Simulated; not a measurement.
# BaNd, a composed functional: a self-consistent calculation at fixed positions

Program: an electronic-structure code (development build), plane waves with its own PAW datasets. The cell is a known structure type with other elements put in, at an estimated volume. It was generated, and needn't be a real material.

## Input

Lengths are in Å, energies in eV and positions fractional. Keys for the starting density, mixing and convergence are left out.

```yaml
crystal:
  lattice:
    - [4.101687, 0.0, 0.0]
    - [0.0, 4.101687, 0.0]
    - [0.0, 0.0, 4.101687]
  atoms:
    - { symbol: Ba, position: [0.0, 0.0, 0.0], spin: 0.0 }
    - { symbol: Nd, position: [0.5, 0.5, 0.5], spin: 3.0 }
kpoints:
  mp_grid: { grid: [3, 3, 3], shift: [0, 0, 0] }
magnetization:
  spin_polarized: true
scf:
  occupations: { method: fermi_dirac }
hamiltonian:
  pseudopotentials: { kind: paw }
  xc:
    exchange: hjs_pbesol
    correlation: pbesol
    exx: { coeff: 0.242, omega: 0.208 }
basis:
  ecutwfc: 420
```

## Result

The hybrid ran on the mesh above. Its free energy and density were then corrected to a 5×5×5 mesh, by adding the change that a PBEsol run showed between the two meshes.

- Free energy: -13151.3506 eV per cell, -6575.6753 eV per atom (its zero depends on the PAW datasets)
- Valence electrons: 24
- Spin: collinear
- Total spin moment of the cell: about 4.1 μB

Electrons near each atom are the smooth valence density's integral over a sphere (radii in Å: Ba 1.40, Nd 1.40). The spheres may overlap, only waves up to 11 Å⁻¹ are summed, and the values aren't ionic charges. The spin moments are the program's own, from other spheres that don't overlap.

| Atom | Electrons | Spin moment, μB |
|---|---|---|
| Ba 1 | 7.49 | 0.16 |
| Nd 2 | 11.50 | 3.44 |

Long-wave Fourier components of the smooth valence density, as its integral over the cell times exp(-iG·r), in electrons:

| h k l | d, Å | Re | Im |
|---|---|---|---|
| 0 0 1 | 4.102 | -3.53 | 0.00 |
| 0 1 0 | 4.102 | -3.53 | 0.00 |
| 1 0 0 | 4.102 | -3.53 | 0.00 |
| 0 1 1 | 2.900 | 9.27 | 0.00 |
| 0 1 -1 | 2.900 | 9.26 | 0.00 |
| 1 0 1 | 2.900 | 9.27 | 0.00 |
| 1 0 -1 | 2.900 | 9.26 | 0.00 |
| 1 1 0 | 2.900 | 9.27 | 0.00 |
| 1 -1 0 | 2.900 | 9.26 | 0.00 |
| 1 1 1 | 2.368 | -2.55 | 0.00 |
| 1 1 -1 | 2.368 | -2.55 | 0.00 |
| 1 -1 1 | 2.368 | -2.55 | 0.00 |
| 1 -1 -1 | 2.368 | -2.55 | 0.00 |
| 0 0 2 | 2.051 | 4.55 | 0.00 |

This state isn't known to be the ground state. An open f shell has many self-consistent states, and a run often ends in a higher one.
